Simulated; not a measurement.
# YF6Cr, PBE with spin-orbit coupling: a self-consistent calculation at fixed positions

Program: an electronic-structure code (development build), plane waves with its own PAW datasets. The cell is a known structure type with other elements put in, then strained and with its atoms displaced. It was generated, and needn't be a real material.

## Input

Lengths are in Å, energies in eV and positions fractional. Keys for the starting density, mixing and convergence are left out.

```yaml
crystal:
  lattice:
    - [3.511095, 2.036127, 2.275148]
    - [-3.503128, 2.027674, 2.270353]
    - [-0.003337, -4.058558, 2.268046]
  atoms:
    - { symbol: "Y", position: [0.491765, 0.500324, 0.508224] }
    - { symbol: F, position: [0.26392, 0.89135, 0.258808] }
    - { symbol: F, position: [0.26128, 0.271466, 0.893677] }
    - { symbol: F, position: [0.891654, 0.269517, 0.263652] }
    - { symbol: F, position: [0.748144, 0.115806, 0.7255] }
    - { symbol: F, position: [0.112296, 0.748792, 0.740368] }
    - { symbol: F, position: [0.745824, 0.727025, 0.113139] }
    - { symbol: Cr, position: [0.997849, 0.00841, 0.997515], spin: 3, spin_axis: [0.74343, -0.13226, 0.6556] }
kpoints:
  mp_grid: { grid: [4, 4, 4], shift: [0.5, 0.0, 0.0] }
magnetization:
  noncollinear: true
  spin_orbit: true
scf:
  occupations: { method: fermi_dirac }
hamiltonian:
  pseudopotentials: { kind: paw_fr }
  xc: pbe
basis:
  ecutwfc: 420
```

## Result

- Free energy: -12084.1948 eV per cell, -1510.5243 eV per atom (its zero depends on the PAW datasets)
- Energy extrapolated to zero smearing: -12084.1941 eV per cell
- Valence electrons: 67
- k-points at the start of the run: 64
- Spin: spinor wavefunctions
- Total spin moment of the cell: about (0.4, 0.0, 3.0) μB

Electrons near each atom are the smooth valence density's integral over a sphere (radii in Å: Y 1.40, F 0.96, Cr 1.40). The spheres may overlap, only waves up to 11 Å⁻¹ are summed, and the values aren't ionic charges. The spin moments are the program's own, under a smooth weight round each atom that overlaps its neighbours', so an atom can show some of a neighbour's spin and they needn't add up to the total.

| Atom | Electrons | Spin moment (x, y, z), μB |
|---|---|---|
| Y 1 | 8.36 | 0.00, 0.00, 0.03 |
| F 2 | 6.76 | 0.03, 0.00, 0.24 |
| F 3 | 6.78 | 0.03, 0.00, 0.27 |
| F 4 | 6.77 | 0.03, 0.00, 0.27 |
| F 5 | 6.78 | 0.03, 0.00, 0.28 |
| F 6 | 6.78 | 0.03, 0.00, 0.28 |
| F 7 | 6.75 | 0.03, 0.00, 0.23 |
| Cr 8 | 16.14 | 0.29, -0.03, 2.43 |

Long-wave Fourier components of the smooth valence density, as its integral over the cell times exp(-iG·r), in electrons:

| h k l | d, Å | Re | Im |
|---|---|---|---|
| 1 0 0 | 4.543 | 12.6 | -0.30 |
| 0 0 1 | 4.537 | 11.7 | 0.26 |
| 0 1 0 | 4.532 | 11.2 | -0.74 |
| 1 0 -1 | 3.518 | 11.5 | -0.41 |
| 0 1 -1 | 3.510 | 10.5 | -0.52 |
| 1 -1 0 | 3.507 | 11.5 | 0.43 |
| 1 1 0 | 2.975 | 16.6 | -0.77 |
| 1 0 1 | 2.972 | 16.4 | -0.29 |
| 0 1 1 | 2.970 | 15.3 | 0.20 |
| 1 1 -1 | 2.782 | 13.0 | -2.30 |
| 1 -1 -1 | 2.776 | 14.1 | -1.04 |
| 1 -1 1 | 2.774 | 12.8 | 0.39 |
| 2 0 0 | 2.271 | -5.16 | 1.62 |
| 1 1 1 | 2.271 | -19.6 | 0.86 |

This state isn't known to be the ground state.
